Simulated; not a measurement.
# Ti2O2, PBE +U: a self-consistent calculation at fixed positions

Program: an electronic-structure code (development build), plane waves with its own PAW datasets. The cell is a known structure type with other elements put in, at an estimated volume. It was generated, and needn't be a real material.

## Input

Lengths are in Å, energies in eV and positions fractional. Keys for the starting density, mixing and convergence are left out.

```yaml
crystal:
  lattice:
    - [2.39413377, 2.39413377, 0.0]
    - [-2.39413377, 2.39413377, 0.0]
    - [0.0, 0.0, 4.78826754]
  atoms:
    - { symbol: Ti, position: [0.0, 0.0, 0.0], spin: 1.4 }
    - { symbol: Ti, position: [0.5, 0.5, 0.5], spin: 1.4 }
    - { symbol: O, position: [0.5, 0.0, 0.25] }
    - { symbol: O, position: [0.0, 0.5, 0.75] }
  symmetry: { detect: false, time_reversal: true }
kpoints:
  mp_grid: { grid: [5, 5, 4], shift: [0.5, 0.5, 0.5] }
magnetization:
  spin_polarized: true
scf:
  occupations: { method: fermi_dirac }
hamiltonian:
  pseudopotentials: { kind: paw }
  xc: pbe
  hubbard:
    projectors: all-electron-ortho-atomic
    sites: [{ species: Ti, l: d, u_eff: 4.12 }]
basis:
  ecutwfc: 420
```

## Result

- Free energy: -6131.8209 eV per cell, -1532.9552 eV per atom (its zero depends on the PAW datasets)
- Energy extrapolated to zero smearing: -6131.8011 eV per cell
- Valence electrons: 36
- k-points at the start of the run: 50
- Spin: collinear
- Total spin moment of the cell: about 4.0 μB

Electrons near each atom are the smooth valence density's integral over a sphere (radii in Å: Ti 1.40, O 0.95). The spheres may overlap, only waves up to 11 Å⁻¹ are summed, and the values aren't ionic charges. The spin moments are the program's own, from other spheres that don't overlap.

| Atom | Electrons | Spin moment, μB |
|---|---|---|
| Ti 1 | 11.10 | 1.15 |
| Ti 2 | 11.21 | 1.33 |
| O 3 | 5.76 | -0.03 |
| O 4 | 5.76 | -0.03 |

Long-wave Fourier components of the smooth valence density, as its integral over the cell times exp(-iG·r), in electrons:

| h k l | d, Å | Re | Im |
|---|---|---|---|
| 0 0 1 | 4.788 | -0.12 | 0.00 |
| 0 1 0 | 3.386 | -0.03 | 0.00 |
| 1 0 0 | 3.386 | -0.03 | 0.00 |
| 0 1 1 | 2.764 | 13.7 | -8.65 |
| 0 1 -1 | 2.764 | 13.7 | 8.65 |
| 1 0 1 | 2.764 | 13.7 | 8.65 |
| 1 0 -1 | 2.764 | 13.7 | -8.65 |
| 0 0 2 | 2.394 | 4.54 | 0.00 |
| 1 1 0 | 2.394 | 4.66 | 0.00 |
| 1 -1 0 | 2.394 | 4.66 | 0.00 |
| 1 1 1 | 2.141 | -0.08 | 0.00 |
| 1 1 -1 | 2.141 | -0.08 | 0.00 |
| 1 -1 1 | 2.141 | -0.08 | 0.00 |
| 1 -1 -1 | 2.141 | -0.08 | 0.00 |

This state isn't known to be the ground state.
